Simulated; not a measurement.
# Au4P2O10, r2SCAN: a self-consistent calculation at fixed positions

Program: an electronic-structure code (development build), plane waves with its own PAW datasets. The cell is a known structure type with other elements put in, then strained and with its atoms displaced. It was generated, and needn't be a real material.

## Input

Lengths are in Å, energies in eV and positions fractional. Keys for the starting density, mixing and convergence are left out.

```yaml
crystal:
  lattice:
    - [0.002807, 5.547598, -0.008673]
    - [5.561409, 0.002807, 0.004495]
    - [2.776861, 2.785324, -6.467668]
  atoms:
    - { symbol: Au, position: [0.485096, 0.465739, 0.992347] }
    - { symbol: Au, position: [0.463585, 0.011461, 0.509232] }
    - { symbol: Au, position: [0.014916, 0.539249, 0.988901] }
    - { symbol: Au, position: [0.433768, 0.490954, 0.505628] }
    - { symbol: P, position: [0.862441, 0.095509, 0.768663] }
    - { symbol: P, position: [0.088714, 0.854441, 0.277318] }
    - { symbol: O, position: [0.30193, 0.81022, 0.400418] }
    - { symbol: O, position: [0.818078, 0.787098, 0.885699] }
    - { symbol: O, position: [0.815719, 0.789252, 0.394401] }
    - { symbol: O, position: [0.838455, 0.285293, 0.879872] }
    - { symbol: O, position: [0.711619, 0.176763, 0.599451] }
    - { symbol: O, position: [0.241351, 0.74253, 0.074869] }
    - { symbol: O, position: [0.221905, 0.20569, 0.590128] }
    - { symbol: O, position: [0.192356, 0.17178, 0.118715] }
    - { symbol: O, position: [0.6272, 0.368876, 0.247343] }
    - { symbol: O, position: [0.406514, 0.617236, 0.75531] }
kpoints:
  mp_grid: { grid: [4, 4, 3], shift: [0.5, 0.5, 0.0] }
magnetization:
  spin_polarized: false
scf:
  occupations: { method: methfessel_paxton, width: 0.101 }
  lower_state_search: "off"
hamiltonian:
  pseudopotentials: { kind: paw }
  xc: r2scan
basis:
  ecutwfc: 500
```

## Result

- Free energy: -59834.0766 eV per cell, -3739.6298 eV per atom (its zero depends on the PAW datasets)
- Energy extrapolated to zero smearing: -59834.0738 eV per cell
- Valence electrons: 146
- k-points at the start of the run: 24
- Spin: not polarised

Electrons near each atom are the smooth valence density's integral over a sphere (radii in Å: Au 1.40, P 1.39, O 0.95). The spheres may overlap, only waves up to 11 Å⁻¹ are summed, and the values aren't ionic charges.

| Atom | Electrons |
|---|---|
| Au 1 | 18.26 |
| Au 2 | 18.52 |
| Au 3 | 18.20 |
| Au 4 | 18.66 |
| P 5 | 7.48 |
| P 6 | 8.05 |
| O 7 | 5.88 |
| O 8 | 5.95 |
| O 9 | 6.01 |
| O 10 | 5.87 |
| O 11 | 5.74 |
| O 12 | 5.71 |
| O 13 | 6.07 |
| O 14 | 5.82 |
| O 15 | 5.59 |
| O 16 | 5.71 |

Long-wave Fourier components of the smooth valence density, as its integral over the cell times exp(-iG·r), in electrons:

| h k l | d, Å | Re | Im |
|---|---|---|---|
| 0 0 1 | 6.465 | -0.62 | 4.26 |
| 0 1 0 | 5.112 | -24.2 | -0.40 |
| 0 1 1 | 5.106 | -27.0 | 0.98 |
| 1 0 1 | 5.104 | 25.5 | 5.35 |
| 1 0 0 | 5.092 | -25.7 | -12.4 |
| 1 1 1 | 3.930 | 1.68 | 0.62 |
| 1 -1 0 | 3.926 | 1.30 | -3.71 |
| 0 1 -1 | 3.410 | -34.3 | 5.33 |
| 1 0 2 | 3.409 | -35.4 | -8.03 |
| 0 1 2 | 3.404 | -36.4 | -4.57 |
| 1 0 -1 | 3.399 | 35.4 | 5.59 |
| 1 -1 1 | 3.361 | -14.9 | -3.80 |
| 1 1 2 | 3.360 | -14.6 | 11.8 |
| 1 1 0 | 3.356 | 12.4 | 9.72 |

This state isn't known to be the ground state.
